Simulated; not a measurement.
# Ti2V4O8, PBE +U: a self-consistent calculation at fixed positions

Program: an electronic-structure code (development build), plane waves with its own PAW datasets. The cell is a known structure type with other elements put in, at an estimated volume. It was generated, and needn't be a real material.

## Input

Lengths are in Å, energies in eV and positions fractional. Keys for the starting density, mixing and convergence are left out.

```yaml
crystal:
  lattice:
    - [0.0, 4.34195574, 4.34195574]
    - [4.34195574, 0.0, 4.34195574]
    - [4.34195574, 4.34195574, 0.0]
  atoms:
    - { symbol: Ti, position: [0.0, 0.0, 0.0], spin: 1.0 }
    - { symbol: Ti, position: [0.25, 0.25, 0.25], spin: -1.0 }
    - { symbol: V, position: [0.625, 0.625, 0.625], spin: 2.0 }
    - { symbol: V, position: [0.125, 0.625, 0.625], spin: -2.0 }
    - { symbol: V, position: [0.625, 0.625, 0.125], spin: 2.0 }
    - { symbol: V, position: [0.625, 0.125, 0.625], spin: -2.0 }
    - { symbol: O, position: [0.3883, 0.3883, 0.3883] }
    - { symbol: O, position: [0.4149, 0.8617, 0.8617] }
    - { symbol: O, position: [0.3883, 0.3883, 0.8351] }
    - { symbol: O, position: [0.8617, 0.4149, 0.8617] }
    - { symbol: O, position: [0.8351, 0.3883, 0.3883] }
    - { symbol: O, position: [0.8617, 0.8617, 0.8617] }
    - { symbol: O, position: [0.3883, 0.8351, 0.3883] }
    - { symbol: O, position: [0.8617, 0.8617, 0.4149] }
kpoints:
  mp_grid: { grid: [4, 4, 4], shift: [0.0, 0.0, 0.0] }
magnetization:
  spin_polarized: true
scf:
  occupations: { method: fermi_dirac, width: 0.073 }
hamiltonian:
  pseudopotentials: { kind: paw }
  xc: pbe
  hubbard:
    projectors: all-electron-ortho-atomic
    sites:
      - { species: Ti, l: d, u_eff: 4.22 }
      - { species: V, l: d, u_eff: 5.12 }
basis:
  ecutwfc: 420
```

## Result

- Free energy: -21183.1297 eV per cell, -1513.0807 eV per atom (its zero depends on the PAW datasets)
- Energy extrapolated to zero smearing: -21183.1297 eV per cell
- Valence electrons: 124
- k-points at the start of the run: 36 (the crystal's symmetry wasn't imposed)
- Spin: collinear
- Total spin moment of the cell: about 0.0 μB

Electrons near each atom are the smooth valence density's integral over a sphere (radii in Å: Ti 1.40, V 1.40, O 0.95). The spheres may overlap, only waves up to 11 Å⁻¹ are summed, and the values aren't ionic charges. The spin moments are the program's own, from other spheres that don't overlap.

| Atom | Electrons | Spin moment, μB |
|---|---|---|
| Ti 1 | 10.84 | 0.76 |
| Ti 2 | 10.84 | -0.76 |
| V 3 | 12.45 | 1.60 |
| V 4 | 12.45 | -1.60 |
| V 5 | 12.70 | 2.13 |
| V 6 | 12.70 | -2.13 |
| O 7 | 5.77 | 0.02 |
| O 8 | 5.77 | -0.02 |
| O 9 | 5.77 | 0.01 |
| O 10 | 5.77 | -0.01 |
| O 11 | 5.77 | 0.00 |
| O 12 | 5.77 | 0.00 |
| O 13 | 5.77 | 0.00 |
| O 14 | 5.77 | 0.00 |

Long-wave Fourier components of the smooth valence density, as its integral over the cell times exp(-iG·r), in electrons:

| h k l | d, Å | Re | Im |
|---|---|---|---|
| 0 0 1 | 5.014 | -9.44 | 9.44 |
| 0 1 0 | 5.014 | -9.44 | 9.44 |
| 1 0 0 | 5.014 | -9.66 | 9.66 |
| 1 1 1 | 5.014 | -9.66 | -9.66 |
| 0 1 1 | 4.342 | 0.00 | 0.44 |
| 0 1 -1 | 3.070 | 15.1 | 0.00 |
| 1 0 -1 | 3.070 | 15.6 | 0.00 |
| 1 1 2 | 3.070 | 15.6 | 0.00 |
| 1 2 1 | 3.070 | 15.6 | 0.00 |
| 1 -1 0 | 3.070 | 15.6 | 0.00 |
| 2 1 1 | 3.070 | 15.9 | 0.00 |
| 0 1 2 | 2.618 | 16.2 | 16.2 |
| 0 2 1 | 2.618 | 16.2 | 16.2 |
| 1 0 2 | 2.618 | 16.2 | 16.3 |

This state isn't known to be the ground state.
